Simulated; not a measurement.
# In2V2O8, r2SCAN: a self-consistent calculation at fixed positions

Program: an electronic-structure code (development build), plane waves with its own PAW datasets. The cell matches entry 4336635 of the Crystallography Open Database, at 0.985 times its volume per atom.

## Input

Lengths are in Å, energies in eV and positions fractional. Keys for the starting density, mixing and convergence are left out.

```yaml
crystal:
  lattice:
    - [2.854085, 4.223926, 0.0]
    - [2.854085, -4.223926, 0.0]
    - [0.0, 0.0, -6.547782]
  atoms:
    - { symbol: In, position: [0.0, 0.0, 0.0] }
    - { symbol: In, position: [0.0, 0.0, 0.5] }
    - { symbol: V, position: [0.3617, 0.6383, 0.75] }
    - { symbol: V, position: [0.6383, 0.3617, 0.25] }
    - { symbol: O, position: [0.7399, 0.7737, 0.75] }
    - { symbol: O, position: [0.2601, 0.2263, 0.25] }
    - { symbol: O, position: [0.7737, 0.7399, 0.25] }
    - { symbol: O, position: [0.2263, 0.2601, 0.75] }
    - { symbol: O, position: [0.7492, 0.2508, 0.0427] }
    - { symbol: O, position: [0.2508, 0.7492, 0.5427] }
    - { symbol: O, position: [0.2508, 0.7492, 0.9573] }
    - { symbol: O, position: [0.7492, 0.2508, 0.4573] }
kpoints:
  mp_grid: { grid: [4, 4, 3], shift: [0.0, 0.0, 0.5] }
magnetization:
  spin_polarized: false
scf:
  occupations: { method: fermi_dirac }
  lower_state_search: "off"
hamiltonian:
  pseudopotentials: { kind: paw }
  xc: r2scan
basis:
  ecutwfc: 500
```

## Result

- Free energy: -21612.9240 eV per cell, -1801.0770 eV per atom (its zero depends on the PAW datasets)
- Energy extrapolated to zero smearing: -21612.9240 eV per cell
- Valence electrons: 100
- k-points at the start of the run: 14
- Spin: not polarised

Electrons near each atom are the smooth valence density's integral over a sphere (radii in Å: In 1.40, V 1.40, O 0.95). The spheres may overlap, only waves up to 11 Å⁻¹ are summed, and the values aren't ionic charges.

| Atom | Electrons |
|---|---|
| In 1 | 11.61 |
| In 2 | 11.61 |
| V 3 | 14.75 |
| V 4 | 14.75 |
| O 5 | 5.77 |
| O 6 | 5.77 |
| O 7 | 5.77 |
| O 8 | 5.77 |
| O 9 | 5.77 |
| O 10 | 5.77 |
| O 11 | 5.77 |
| O 12 | 5.77 |

Long-wave Fourier components of the smooth valence density, as its integral over the cell times exp(-iG·r), in electrons:

| h k l | d, Å | Re | Im |
|---|---|---|---|
| 0 1 0 | 4.730 | 7.30 | 0.00 |
| 1 0 0 | 4.730 | 7.30 | 0.00 |
| 1 -1 0 | 4.224 | 14.9 | 0.00 |
| 0 1 1 | 3.834 | -19.6 | 0.00 |
| 0 1 -1 | 3.834 | 19.6 | 0.00 |
| 1 0 1 | 3.834 | 19.6 | 0.00 |
| 1 0 -1 | 3.834 | -19.6 | 0.00 |
| 1 -1 1 | 3.550 | -21.9 | 0.00 |
| 1 -1 -1 | 3.550 | 21.9 | 0.00 |
| 0 0 2 | 3.274 | -4.10 | 0.00 |
| 1 1 0 | 2.854 | 30.0 | 0.00 |
| 0 1 2 | 2.692 | 22.6 | 0.00 |
| 0 1 -2 | 2.692 | 22.6 | 0.00 |
| 1 0 2 | 2.692 | 22.6 | 0.00 |

This state isn't known to be the ground state.
